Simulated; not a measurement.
# C6Sc2Al6, r2SCAN: a self-consistent calculation at fixed positions

Program: an electronic-structure code (development build), plane waves with its own PAW datasets. The cell is strained, with displaced atoms. It was generated, and needn't be a real material.

## Input

Lengths are in Å, energies in eV and positions fractional. Keys for the starting density, mixing and convergence are left out.

```yaml
crystal:
  lattice:
    - [3.339099, -0.001938, -0.002892]
    - [-1.671228, 2.889149, 0.0024]
    - [-0.014462, 0.005508, 16.687798]
  atoms:
    - { symbol: C, position: [0.320534, 0.655039, 0.24974] }
    - { symbol: C, position: [0.646494, 0.342739, 0.74816] }
    - { symbol: C, position: [0.311782, 0.652089, 0.58881] }
    - { symbol: C, position: [0.653689, 0.331594, 0.08856] }
    - { symbol: C, position: [0.358926, 0.68733, 0.915152] }
    - { symbol: C, position: [0.661173, 0.365667, 0.415493] }
    - { symbol: Sc, position: [0.041959, 0.021655, 0.99665] }
    - { symbol: Sc, position: [0.989429, 0.963298, 0.495998] }
    - { symbol: Al, position: [0.372237, 0.696685, 0.130641] }
    - { symbol: Al, position: [0.65268, 0.34989, 0.632528] }
    - { symbol: Al, position: [0.297259, 0.638339, 0.375888] }
    - { symbol: Al, position: [0.654467, 0.354555, 0.876486] }
    - { symbol: Al, position: [0.329926, 0.651065, 0.753544] }
    - { symbol: Al, position: [0.667816, 0.336683, 0.247348] }
kpoints:
  mp_grid: { grid: [6, 6, 1], shift: [0.5, 0.5, 0.0] }
magnetization:
  spin_polarized: false
scf:
  occupations: { method: fermi_dirac }
  lower_state_search: "off"
hamiltonian:
  pseudopotentials: { kind: paw }
  xc: r2scan
basis:
  ecutwfc: 500
```

## Result

- Free energy: -9039.3980 eV per cell, -645.6713 eV per atom (its zero depends on the PAW datasets)
- Energy extrapolated to zero smearing: -9039.3883 eV per cell
- Valence electrons: 64
- k-points at the start of the run: 18
- Spin: not polarised

Electrons near each atom are the smooth valence density's integral over a sphere (radii in Å: C 1.06, Sc 1.40, Al 1.40). The spheres may overlap, only waves up to 11 Å⁻¹ are summed, and the values aren't ionic charges.

| Atom | Electrons |
|---|---|
| C 1 | 4.21 |
| C 2 | 4.23 |
| C 3 | 3.89 |
| C 4 | 3.92 |
| C 5 | 3.99 |
| C 6 | 4.00 |
| Sc 7 | 9.82 |
| Sc 8 | 9.83 |
| Al 9 | 2.97 |
| Al 10 | 2.97 |
| Al 11 | 2.91 |
| Al 12 | 2.92 |
| Al 13 | 3.06 |
| Al 14 | 3.04 |

Long-wave Fourier components of the smooth valence density, as its integral over the cell times exp(-iG·r), in electrons:

| h k l | d, Å | Re | Im |
|---|---|---|---|
| 0 0 1 | 16.688 | 0.09 | -0.02 |
| 0 0 2 | 8.344 | 14.3 | 0.62 |
| 0 0 3 | 5.563 | -0.04 | -0.14 |
| 0 0 4 | 4.172 | 12.6 | 2.43 |
| 0 0 5 | 3.338 | 0.00 | -0.21 |
| 1 -1 0 | 2.892 | 4.77 | -2.43 |
| 1 0 0 | 2.889 | 2.93 | -1.55 |
| 0 1 0 | 2.888 | 2.64 | 0.88 |
| 1 -1 -1 | 2.851 | -0.47 | 0.33 |
| 1 -1 1 | 2.849 | 0.19 | 0.72 |
| 1 0 -1 | 2.848 | -0.71 | -1.35 |
| 1 0 1 | 2.846 | -1.16 | -2.16 |
| 0 1 1 | 2.846 | 1.24 | -2.00 |
| 0 1 -1 | 2.846 | 0.71 | -2.27 |

This state isn't known to be the ground state.
